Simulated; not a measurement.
# In2S4Zn, PBE: a self-consistent calculation at fixed positions

Program: an electronic-structure code (development build), plane waves with its own PAW datasets. The cell is a crystal's, with a point defect. It was generated, and needn't be a real material.

## Input

Lengths are in Å, energies in eV and positions fractional. Keys for the starting density, mixing and convergence are left out.

```yaml
crystal:
  lattice:
    - [0.003591, 5.647683, -0.000398]
    - [5.643411, 0.003591, 0.003682]
    - [2.82006, 2.826009, -5.277088]
  atoms:
    - { symbol: In, position: [0.507985, 0.492853, 0.004247] }
    - { symbol: S, position: [0.999011, 0.012378, 0.993054] }
    - { symbol: In, position: [0.739272, 0.240783, 0.502336] }
    - { symbol: S, position: [0.395966, 0.427523, 0.714927] }
    - { symbol: S, position: [0.57632, 0.132303, 0.25346] }
    - { symbol: S, position: [0.87954, 0.860293, 0.722039] }
    - { symbol: Zn, position: [0.134734, 0.613868, 0.270641] }
kpoints:
  mp_grid: { grid: [4, 4, 4], shift: [0.5, 0.5, 0.5] }
magnetization:
  spin_polarized: false
scf:
  occupations: { method: fermi_dirac }
  lower_state_search: "off"
hamiltonian:
  pseudopotentials: { kind: paw }
  xc: pbe
basis:
  ecutwfc: 420
```

## Result

- Free energy: -18120.9063 eV per cell, -2588.7009 eV per atom (its zero depends on the PAW datasets)
- Energy extrapolated to zero smearing: -18120.8464 eV per cell
- Valence electrons: 62
- k-points at the start of the run: 32
- Spin: not polarised

Electrons near each atom are the smooth valence density's integral over a sphere (radii in Å: In 1.40, S 1.32, Zn 1.40). The spheres may overlap, only waves up to 11 Å⁻¹ are summed, and the values aren't ionic charges.

| Atom | Electrons |
|---|---|
| In 1 | 11.94 |
| S 2 | 5.03 |
| In 3 | 11.67 |
| S 4 | 5.28 |
| S 5 | 5.45 |
| S 6 | 5.34 |
| Zn 7 | 11.20 |

Long-wave Fourier components of the smooth valence density, as its integral over the cell times exp(-iG·r), in electrons:

| h k l | d, Å | Re | Im |
|---|---|---|---|
| 0 0 1 | 5.279 | 1.26 | -5.87 |
| 1 0 1 | 4.980 | -11.9 | -11.3 |
| 0 1 0 | 4.980 | -11.2 | -6.13 |
| 1 0 0 | 4.980 | -3.97 | 5.49 |
| 0 1 1 | 4.974 | -3.12 | 12.6 |
| 1 1 1 | 3.994 | 9.66 | -1.56 |
| 1 -1 0 | 3.990 | -1.92 | -0.40 |
| 1 1 0 | 3.187 | 18.8 | 17.6 |
| 1 -1 1 | 3.184 | 18.5 | 16.0 |
| 1 1 2 | 3.184 | 18.3 | -16.7 |
| 1 -1 -1 | 3.181 | 18.7 | -17.2 |
| 0 1 -1 | 2.988 | -7.07 | 1.88 |
| 1 0 2 | 2.987 | -6.81 | 14.7 |
| 1 0 -1 | 2.987 | 0.32 | -3.25 |

This state isn't known to be the ground state.
